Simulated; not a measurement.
# O, PBE: a self-consistent calculation at fixed positions

Program: an electronic-structure code (development build), plane waves with its own PAW datasets. The system is an isolated atom, molecule or cluster in a periodic box.

## Input

Lengths are in Å, energies in eV and positions fractional. Keys for the starting density, mixing and convergence are left out.

```yaml
crystal:
  lattice:
    - [7.322495, 0.0, 0.0]
    - [0.0, 7.135162, 0.0]
    - [0.0, 0.0, 8.149421]
  atoms:
    - { symbol: O, position: [0.361876, 0.185493, 0.817835] }
kpoints:
  mp_grid: { grid: [1, 1, 1], shift: [0.0, 0.0, 0.0] }
magnetization:
  spin_polarized: false
scf:
  occupations: { method: fermi_dirac }
  lower_state_search: "off"
hamiltonian:
  pseudopotentials: { kind: paw }
  xc: pbe
basis:
  ecutwfc: 420
```

## Result

- Free energy: -560.3378 eV per cell, -560.3378 eV per atom (its zero depends on the PAW datasets)
- Energy extrapolated to zero smearing: -560.1468 eV per cell
- Valence electrons: 6
- k-points at the start of the run: 1
- Spin: not polarised

Electrons near each atom are the smooth valence density's integral over a sphere (radii in Å: O 0.95). The spheres may overlap, only waves up to 11 Å⁻¹ are summed, and the values aren't ionic charges.

| Atom | Electrons |
|---|---|
| O 1 | 5.00 |

Long-wave Fourier components of the smooth valence density, as its integral over the cell times exp(-iG·r), in electrons:

| h k l | d, Å | Re | Im |
|---|---|---|---|
| 0 0 1 | 8.149 | 2.35 | 5.18 |
| 1 0 0 | 7.322 | -3.63 | -4.29 |
| 0 1 0 | 7.135 | 2.21 | -5.14 |
| 1 0 1 | 5.447 | 2.28 | -4.82 |
| 1 0 -1 | 5.447 | -5.13 | 1.46 |
| 0 1 1 | 5.368 | 5.32 | -0.11 |
| 0 1 -1 | 5.368 | -3.58 | -3.93 |
| 1 1 0 | 5.110 | -5.02 | 1.54 |
| 1 -1 0 | 5.110 | 2.35 | -4.70 |
| 1 1 1 | 4.330 | -3.31 | -3.74 |
| 1 1 -1 | 4.330 | -0.64 | 4.96 |
| 1 -1 1 | 4.330 | 4.99 | 0.18 |
| 1 -1 -1 | 4.330 | -3.15 | -3.88 |
| 0 0 2 | 4.075 | -3.22 | 3.68 |

This state isn't known to be the ground state.
